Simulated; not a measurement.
# S2MoCs, r2SCAN: a self-consistent calculation at fixed positions

Program: an electronic-structure code (development build), plane waves with its own PAW datasets. The cell is a known structure type with other elements put in, at an estimated volume. It was generated, and needn't be a real material.

## Input

Lengths are in Å, energies in eV and positions fractional. Keys for the starting density, mixing and convergence are left out.

```yaml
crystal:
  lattice:
    - [4.249262, 0.0, 0.0]
    - [-2.124631, 3.679974, 0.0]
    - [-2.124631, 1.226658, 7.282527]
  atoms:
    - { symbol: S, position: [0.23718, 0.76282, 0.71154] }
    - { symbol: S, position: [0.76282, 0.23718, 0.28846] }
    - { symbol: Mo, position: [0.5, 0.5, 0.5] }
    - { symbol: Cs, position: [0.0, 0.0, 0.0] }
kpoints:
  mp_grid: { grid: [5, 5, 3], shift: [0.5, 0.5, 0.0] }
magnetization:
  spin_polarized: false
scf:
  occupations: { method: fermi_dirac }
  lower_state_search: "off"
hamiltonian:
  pseudopotentials: { kind: paw }
  xc: r2scan
basis:
  ecutwfc: 500
```

## Result

- Free energy: -12465.2814 eV per cell, -3116.3204 eV per atom (its zero depends on the PAW datasets)
- Energy extrapolated to zero smearing: -12465.1743 eV per cell
- Valence electrons: 35
- k-points at the start of the run: 24
- Spin: not polarised

Electrons near each atom are the smooth valence density's integral over a sphere (radii in Å: S 1.32, Mo 1.40, Cs 1.40). The spheres may overlap, only waves up to 11 Å⁻¹ are summed, and the values aren't ionic charges.

| Atom | Electrons |
|---|---|
| S 1 | 5.18 |
| S 2 | 5.18 |
| Mo 3 | 11.90 |
| Cs 4 | 6.74 |

Long-wave Fourier components of the smooth valence density, as its integral over the cell times exp(-iG·r), in electrons:

| h k l | d, Å | Re | Im |
|---|---|---|---|
| 0 0 1 | 7.282 | -7.66 | 0.00 |
| 0 0 2 | 3.641 | 6.88 | 0.00 |
| 0 1 0 | 3.629 | -4.26 | 0.00 |
| 1 0 0 | 3.629 | -4.26 | 0.00 |
| 1 -1 -1 | 3.629 | -4.26 | 0.00 |
| 0 1 1 | 3.487 | 6.09 | 0.00 |
| 1 0 -1 | 3.487 | 6.09 | 0.00 |
| 1 -1 0 | 3.487 | 6.09 | 0.00 |
| 0 1 -1 | 3.052 | 15.9 | 0.00 |
| 1 0 1 | 3.052 | 15.9 | 0.00 |
| 1 -1 -2 | 3.052 | 15.9 | 0.00 |
| 0 1 2 | 2.815 | -2.73 | 0.00 |
| 1 0 -2 | 2.815 | -2.73 | 0.00 |
| 1 -1 1 | 2.815 | -2.73 | 0.00 |

This state isn't known to be the ground state.
